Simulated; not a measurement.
# O2Tm2S, PBE: a self-consistent calculation at fixed positions

Program: an electronic-structure code (development build), plane waves with its own PAW datasets. The cell is a known structure type with other elements put in, then strained and with its atoms displaced. It was generated, and needn't be a real material.

## Input

Lengths are in Å, energies in eV and positions fractional. Keys for the starting density, mixing and convergence are left out.

```yaml
crystal:
  lattice:
    - [1.956596, 3.288866, 0.018331]
    - [-1.799853, 3.19837, 0.074913]
    - [-0.097662, 0.092919, 6.514167]
  atoms:
    - { symbol: O, position: [0.667426, 0.661783, 0.628072] }
    - { symbol: O, position: [0.327248, 0.369618, 0.363278] }
    - { symbol: Tm, position: [0.674627, 0.660648, 0.282546] }
    - { symbol: Tm, position: [0.329998, 0.347089, 0.71698] }
    - { symbol: S, position: [0.004481, 0.967126, 0.998024] }
kpoints:
  mp_grid: { grid: [5, 6, 3], shift: [0.0, 0.0, 0.0] }
magnetization:
  spin_polarized: false
scf:
  occupations: { method: fermi_dirac }
  lower_state_search: "off"
hamiltonian:
  pseudopotentials: { kind: paw }
  xc: pbe
basis:
  ecutwfc: 420
```

## Result

- Free energy: -27867.9150 eV per cell, -5573.5830 eV per atom (its zero depends on the PAW datasets)
- Energy extrapolated to zero smearing: -27867.5261 eV per cell
- Valence electrons: 64
- k-points at the start of the run: 46
- Spin: not polarised

Electrons near each atom are the smooth valence density's integral over a sphere (radii in Å: O 0.95, Tm 1.40, S 1.32). The spheres may overlap, only waves up to 11 Å⁻¹ are summed, and the values aren't ionic charges.

| Atom | Electrons |
|---|---|
| O 1 | 5.71 |
| O 2 | 5.71 |
| Tm 3 | 21.03 |
| Tm 4 | 20.99 |
| S 5 | 5.38 |

Long-wave Fourier components of the smooth valence density, as the integral over the cell of the density times exp(-iG·r), in electrons:

| h k l | d, Å | Re | Im |
|---|---|---|---|
| 0 0 1 | 6.510 | -11.0 | -0.16 |
| 1 0 0 | 3.318 | -17.1 | 0.06 |
| 0 0 2 | 3.255 | -27.9 | -0.06 |
| 1 1 0 | 3.240 | -16.5 | 1.47 |
| 0 1 0 | 3.180 | -20.8 | 1.62 |
| 1 0 -1 | 2.971 | -12.6 | 0.19 |
| 1 0 1 | 2.942 | 29.6 | -0.55 |
| 1 1 1 | 2.935 | -12.6 | 0.92 |
| 0 1 1 | 2.905 | 29.6 | 0.01 |
| 1 1 -1 | 2.867 | 28.2 | -0.39 |
| 0 1 -1 | 2.812 | -10.3 | -0.08 |
| 1 0 -2 | 2.338 | 16.1 | -0.22 |
| 1 1 2 | 2.331 | 15.9 | -0.26 |
| 0 1 2 | 2.323 | 12.1 | -0.05 |

This state isn't known to be the ground state. Spin polarisation was switched off, and a magnetic state may lie much lower.
